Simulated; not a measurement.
# Nd2F2Se2, PBE: a self-consistent calculation at fixed positions

Program: an electronic-structure code (development build), plane waves with its own PAW datasets. The cell is a known structure type with other elements put in, then strained and with its atoms displaced. It was generated, and needn't be a real material.

## Input

Lengths are in Å, energies in eV and positions fractional. Keys for the starting density, mixing and convergence are left out.

```yaml
crystal:
  lattice:
    - [3.926294, -0.046285, -0.079026]
    - [-0.046285, 3.914124, 0.023048]
    - [-0.138938, 0.040522, 7.208634]
  atoms:
    - { symbol: Nd, position: [0.222621, 0.21198, 0.232158] }
    - { symbol: Nd, position: [0.715044, 0.692611, 0.769803] }
    - { symbol: F, position: [0.758016, 0.247918, 0.019271] }
    - { symbol: F, position: [0.235456, 0.691702, 0.995885] }
    - { symbol: Se, position: [0.240289, 0.242245, 0.665973] }
    - { symbol: Se, position: [0.815062, 0.768092, 0.367509] }
kpoints:
  mp_grid: { grid: [5, 5, 3], shift: [0.0, 0.5, 0.0] }
magnetization:
  spin_polarized: false
scf:
  occupations: { method: fermi_dirac }
  lower_state_search: "off"
hamiltonian:
  pseudopotentials: { kind: paw }
  xc: pbe
basis:
  ecutwfc: 420
```

## Result

- Free energy: -27223.8041 eV per cell, -4537.3007 eV per atom (its zero depends on the PAW datasets)
- Energy extrapolated to zero smearing: -27223.1999 eV per cell
- Valence electrons: 74
- k-points at the start of the run: 38
- Spin: not polarised

Electrons near each atom are the smooth valence density's integral over a sphere (radii in Å: Nd 1.40, F 0.96, Se 1.40). The spheres may overlap, only waves up to 11 Å⁻¹ are summed, and the values aren't ionic charges.

| Atom | Electrons |
|---|---|
| Nd 1 | 11.56 |
| Nd 2 | 11.55 |
| F 3 | 6.71 |
| F 4 | 6.70 |
| Se 5 | 15.24 |
| Se 6 | 15.25 |

Long-wave Fourier components of the smooth valence density, as the integral over the cell of the density times exp(-iG·r), in electrons:

| h k l | d, Å | Re | Im |
|---|---|---|---|
| 0 0 1 | 7.204 | -1.34 | 1.20 |
| 1 0 0 | 3.923 | 6.27 | -1.09 |
| 0 1 0 | 3.913 | -1.06 | -0.78 |
| 0 0 2 | 3.602 | -11.1 | 0.60 |
| 1 0 -1 | 3.504 | -7.04 | 4.66 |
| 0 1 1 | 3.454 | 0.32 | -7.36 |
| 0 1 -1 | 3.423 | -7.08 | 2.81 |
| 1 0 1 | 3.390 | 1.64 | -7.13 |
| 1 -1 0 | 2.803 | 22.0 | -2.39 |
| 1 1 0 | 2.739 | -19.3 | 0.67 |
| 1 0 -2 | 2.707 | 19.4 | 1.11 |
| 0 1 2 | 2.665 | -24.1 | 3.92 |
| 1 -1 -1 | 2.645 | -18.3 | 1.48 |
| 0 1 -2 | 2.636 | 20.9 | 4.11 |

This state isn't known to be the ground state. Spin polarisation was switched off, and a magnetic state may lie much lower.
